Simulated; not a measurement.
# WMg2O4, PBEsol +U with spin-orbit coupling: a self-consistent calculation at fixed positions

Program: an electronic-structure code (development build), plane waves with its own PAW datasets. The cell is a known structure type with other elements put in, at an estimated volume. It was generated, and needn't be a real material.

## Input

Lengths are in Å, energies in eV and positions fractional. Keys for the starting density, mixing and convergence are left out.

```yaml
crystal:
  lattice:
    - [0.0, 3.552193, 0.0]
    - [3.552193, 0.0, 0.0]
    - [1.776096, 1.776096, -5.287809]
  atoms:
    - { symbol: W, position: [0.0, 0.0, 0.0], spin: 1, spin_axis: [0.3034, 0.3034, -0.90327] }
    - { symbol: Mg, position: [0.374, 0.374, 0.252] }
    - { symbol: Mg, position: [0.626, 0.626, 0.748] }
    - { symbol: O, position: [0.5, 0.0, 0.0] }
    - { symbol: O, position: [0.0, 0.5, 0.0] }
    - { symbol: O, position: [0.1647, 0.1647, 0.6706] }
    - { symbol: O, position: [0.8353, 0.8353, 0.3294] }
kpoints:
  mp_grid: { grid: [5, 5, 4], shift: [0.5, 0.5, 0.0] }
magnetization:
  noncollinear: true
  spin_orbit: true
scf:
  occupations: { method: fermi_dirac, width: 0.0809 }
hamiltonian:
  pseudopotentials: { kind: paw_fr }
  xc: pbesol
  hubbard:
    projectors: all-electron-ortho-atomic
    sites: [{ species: W, l: d, u_eff: 1.58 }]
basis:
  ecutwfc: 420
```

## Result

- Free energy: -16343.3808 eV per cell, -2334.7687 eV per atom (its zero depends on the PAW datasets)
- Energy extrapolated to zero smearing: -16343.3562 eV per cell
- Valence electrons: 58
- k-points at the start of the run: 33
- Spin: spinor wavefunctions
- Total spin moment of the cell: about (0.0, 0.0, -0.7) μB

Electrons near each atom are the smooth valence density's integral over a sphere (radii in Å: W 1.40, Mg 1.40, O 0.95). The spheres may overlap, only waves up to 11 Å⁻¹ are summed, and the values aren't ionic charges. The spin moments are the program's own, under a smooth weight round each atom that overlaps its neighbours', so an atom can show some of a neighbour's spin and they needn't add up to the total.

| Atom | Electrons | Spin moment (x, y, z), μB |
|---|---|---|
| W 1 | 16.24 | 0.00, 0.00, -0.33 |
| Mg 2 | 9.28 | 0.00, 0.00, -0.02 |
| Mg 3 | 9.28 | 0.00, 0.00, -0.02 |
| O 4 | 6.20 | 0.00, 0.00, -0.09 |
| O 5 | 6.20 | 0.00, 0.00, -0.09 |
| O 6 | 5.89 | 0.00, 0.00, -0.13 |
| O 7 | 5.89 | 0.00, 0.00, -0.13 |

Eigenvalues of the Hubbard occupation matrices (spin and orbital together):

- W 1 5d: 0.34 0.35 0.37 0.38 0.40 0.40 0.45 0.62 0.63 0.66

Long-wave Fourier components of the smooth valence density, as its integral over the cell times exp(-iG·r), in electrons:

| h k l | d, Å | Re | Im |
|---|---|---|---|
| 0 0 1 | 5.288 | 16.5 | 0.00 |
| 0 1 0 | 3.367 | 2.76 | 0.00 |
| 1 0 0 | 3.367 | 2.76 | 0.00 |
| 0 1 1 | 3.367 | 2.76 | 0.00 |
| 1 0 1 | 3.367 | 2.76 | 0.00 |
| 0 0 2 | 2.644 | -3.03 | 0.00 |
| 1 -1 0 | 2.512 | 18.9 | 0.00 |
| 1 1 1 | 2.512 | 18.9 | 0.00 |
| 0 1 -1 | 2.502 | 7.35 | 0.00 |
| 1 0 -1 | 2.502 | 7.35 | 0.00 |
| 0 1 2 | 2.502 | 7.35 | 0.00 |
| 1 0 2 | 2.502 | 7.35 | 0.00 |
| 1 1 0 | 2.269 | -5.67 | 0.00 |
| 1 -1 1 | 2.269 | -5.67 | 0.00 |

This state isn't known to be the ground state.
